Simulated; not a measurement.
# Bi3Ba2, r2SCAN0: a self-consistent calculation at fixed positions

Program: an electronic-structure code (development build), plane waves with its own PAW datasets. The cell matches entry 4311686 of the Crystallography Open Database, at 1.035 times its volume per atom.

## Input

Lengths are in Å, energies in eV and positions fractional. Keys for the starting density, mixing and convergence are left out.

```yaml
crystal:
  lattice:
    - [-2.437308, 4.040936, 5.04902]
    - [4.874616, 0.0, 0.0]
    - [2.437308, 4.040936, -5.04902]
  atoms:
    - { symbol: Bi, position: [0.0, 0.0, 0.0] }
    - { symbol: Bi, position: [0.7032, 0.5, 0.7032] }
    - { symbol: Bi, position: [0.2968, 0.5, 0.2968] }
    - { symbol: Ba, position: [0.7245, 0.2245, 0.2755] }
    - { symbol: Ba, position: [0.2755, 0.7755, 0.7245] }
kpoints:
  mp_grid: { grid: [2, 3, 2], shift: [0, 0, 0] }
magnetization:
  spin_polarized: false
scf:
  occupations: { method: fermi_dirac, width: 0.0285 }
hamiltonian:
  pseudopotentials: { kind: paw }
  xc: r2scan0
basis:
  ecutwfc: 500
```

## Result

The hybrid ran on the mesh above. Its free energy and density were then corrected to a 3×4×3 mesh, by adding the change that an r2SCAN run showed between the two meshes.

- Free energy: -49159.9647 eV per cell, -9831.9929 eV per atom (its zero depends on the PAW datasets)
- Valence electrons: 65
- k-points at the start of the run: 6
- Spin: not polarised

Electrons near each atom are the smooth valence density's integral over a sphere (radii in Å: Bi 1.40, Ba 1.40). The spheres may overlap, only waves up to 11 Å⁻¹ are summed, and the values aren't ionic charges.

| Atom | Electrons |
|---|---|
| Bi 1 | 12.79 |
| Bi 2 | 12.90 |
| Bi 3 | 12.90 |
| Ba 4 | 7.33 |
| Ba 5 | 7.33 |

Long-wave Fourier components of the smooth valence density, as its integral over the cell times exp(-iG·r), in electrons:

| h k l | d, Å | Re | Im |
|---|---|---|---|
| 0 0 1 | 6.310 | 2.98 | 0.00 |
| 1 0 0 | 6.310 | 2.98 | 0.00 |
| 1 0 -1 | 5.049 | 22.9 | 0.00 |
| 0 1 0 | 4.390 | -9.16 | 0.00 |
| 1 -1 -1 | 4.390 | -9.17 | 0.00 |
| 0 1 1 | 4.174 | 6.01 | 0.00 |
| 1 -1 0 | 4.174 | 6.01 | 0.00 |
| 1 0 1 | 4.041 | 3.41 | 0.00 |
| 0 1 -1 | 3.217 | 20.6 | 0.00 |
| 1 1 0 | 3.217 | 20.6 | 0.00 |
| 1 -1 -2 | 3.217 | 20.6 | 0.00 |
| 2 -1 -1 | 3.217 | 20.6 | 0.00 |
| 0 0 2 | 3.155 | -12.7 | 0.00 |
| 2 0 0 | 3.155 | -12.7 | 0.00 |

This state isn't known to be the ground state.
